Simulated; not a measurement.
# YS, a composed functional: a self-consistent calculation at fixed positions

Program: an electronic-structure code (development build), plane waves with its own PAW datasets. The cell matches entry 1539528 of the Crystallography Open Database, at 0.993 times its volume per atom.

## Input

Lengths are in Å, energies in eV and positions fractional. Keys for the starting density, mixing and convergence are left out.

```yaml
crystal:
  lattice:
    - [0.0, 2.737372, 2.737372]
    - [2.737372, 0.0, 2.737372]
    - [2.737372, 2.737372, 0.0]
  atoms:
    - { symbol: "Y", position: [0.5, 0.5, 0.5] }
    - { symbol: S, position: [0.0, 0.0, 0.0] }
kpoints:
  mp_grid: { grid: [6, 6, 6], shift: [0.0, 0.0, 0.0] }
magnetization:
  spin_polarized: false
scf:
  occupations: { method: fermi_dirac }
  lower_state_search: "off"
hamiltonian:
  pseudopotentials: { kind: paw }
  xc: { exchange: { b88: 0.25, rpbe: 0.75 }, correlation: lyp }
basis:
  ecutwfc: 420
```

## Result

- Free energy: -4766.4938 eV per cell, -2383.2469 eV per atom (its zero depends on the PAW datasets)
- Energy extrapolated to zero smearing: -4766.4850 eV per cell
- Valence electrons: 17
- k-points at the start of the run: 16
- Spin: not polarised

Electrons near each atom are the smooth valence density's integral over a sphere (radii in Å: Y 1.40, S 1.32). The spheres may overlap, only waves up to 11 Å⁻¹ are summed, and the values aren't ionic charges.

| Atom | Electrons |
|---|---|
| Y 1 | 9.01 |
| S 2 | 5.60 |

Long-wave Fourier components of the smooth valence density, as its integral over the cell times exp(-iG·r), in electrons:

| h k l | d, Å | Re | Im |
|---|---|---|---|
| 0 0 1 | 3.161 | -2.65 | 0.00 |
| 0 1 0 | 3.161 | -2.65 | 0.00 |
| 1 0 0 | 3.161 | -2.65 | 0.00 |
| 1 1 1 | 3.161 | -2.65 | 0.00 |
| 0 1 1 | 2.737 | 6.99 | 0.00 |
| 1 0 1 | 2.737 | 6.99 | 0.00 |
| 1 1 0 | 2.737 | 6.99 | 0.00 |
| 0 1 -1 | 1.936 | 3.34 | 0.00 |
| 1 0 -1 | 1.936 | 3.34 | 0.00 |
| 1 1 2 | 1.936 | 3.34 | 0.00 |
| 1 -1 0 | 1.936 | 3.34 | 0.00 |
| 1 2 1 | 1.936 | 3.34 | 0.00 |
| 2 1 1 | 1.936 | 3.34 | 0.00 |
| 1 1 -1 | 1.651 | -1.61 | 0.00 |

This state isn't known to be the ground state.
